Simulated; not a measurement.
# HgIr2Cl2, PBEsol: a self-consistent calculation at fixed positions

Program: an electronic-structure code (development build), plane waves with its own PAW datasets. The cell is a known structure type with other elements put in, at an estimated volume. It was generated, and needn't be a real material.

## Input

Lengths are in Å, energies in eV and positions fractional. Keys for the starting density, mixing and convergence are left out.

```yaml
crystal:
  lattice:
    - [4.247201, 4.247201, 0.0]
    - [4.247201, -4.247201, 0.0]
    - [0.0, 0.0, -4.247201]
  atoms:
    - { symbol: Hg, position: [0.0, 0.0, 0.0] }
    - { symbol: Ir, position: [0.25, 0.75, 0.0] }
    - { symbol: Ir, position: [0.75, 0.25, 0.0] }
    - { symbol: Cl, position: [0.25, 0.25, 0.5] }
    - { symbol: Cl, position: [0.75, 0.75, 0.5] }
kpoints:
  mp_grid: { grid: [3, 3, 4], shift: [0.0, 0.0, 0.5] }
magnetization:
  spin_polarized: false
scf:
  occupations: { method: cold, width: 0.2463 }
  lower_state_search: "off"
hamiltonian:
  pseudopotentials: { kind: paw }
  xc: pbesol
basis:
  ecutwfc: 420
```

## Result

- Free energy: -39372.1559 eV per cell, -7874.4312 eV per atom (its zero depends on the PAW datasets)
- Energy extrapolated to zero smearing: -39372.1440 eV per cell
- Valence electrons: 68
- k-points at the start of the run: 8
- Spin: not polarised

Electrons near each atom are the smooth valence density's integral over a sphere (radii in Å: Hg 1.40, Ir 1.40, Cl 1.28). The spheres may overlap, only waves up to 11 Å⁻¹ are summed, and the values aren't ionic charges.

| Atom | Electrons |
|---|---|
| Hg 1 | 19.59 |
| Ir 2 | 15.85 |
| Ir 3 | 15.85 |
| Cl 4 | 6.00 |
| Cl 5 | 6.00 |

Long-wave Fourier components of the smooth valence density, as its integral over the cell times exp(-iG·r), in electrons:

| h k l | d, Å | Re | Im |
|---|---|---|---|
| 0 1 0 | 6.006 | 17.6 | 0.00 |
| 1 0 0 | 6.006 | 17.6 | 0.00 |
| 0 0 1 | 4.247 | 30.8 | 0.00 |
| 1 1 0 | 4.247 | 30.8 | 0.00 |
| 1 -1 0 | 4.247 | -0.15 | 0.00 |
| 0 1 1 | 3.468 | 14.0 | 0.00 |
| 0 1 -1 | 3.468 | 14.0 | 0.00 |
| 1 0 1 | 3.468 | 14.0 | 0.00 |
| 1 0 -1 | 3.468 | 14.0 | 0.00 |
| 0 2 0 | 3.003 | -14.4 | 0.00 |
| 1 1 1 | 3.003 | 39.1 | 0.00 |
| 1 1 -1 | 3.003 | 39.1 | 0.00 |
| 1 -1 1 | 3.003 | -14.4 | 0.00 |
| 1 -1 -1 | 3.003 | -14.4 | 0.00 |

This state isn't known to be the ground state.
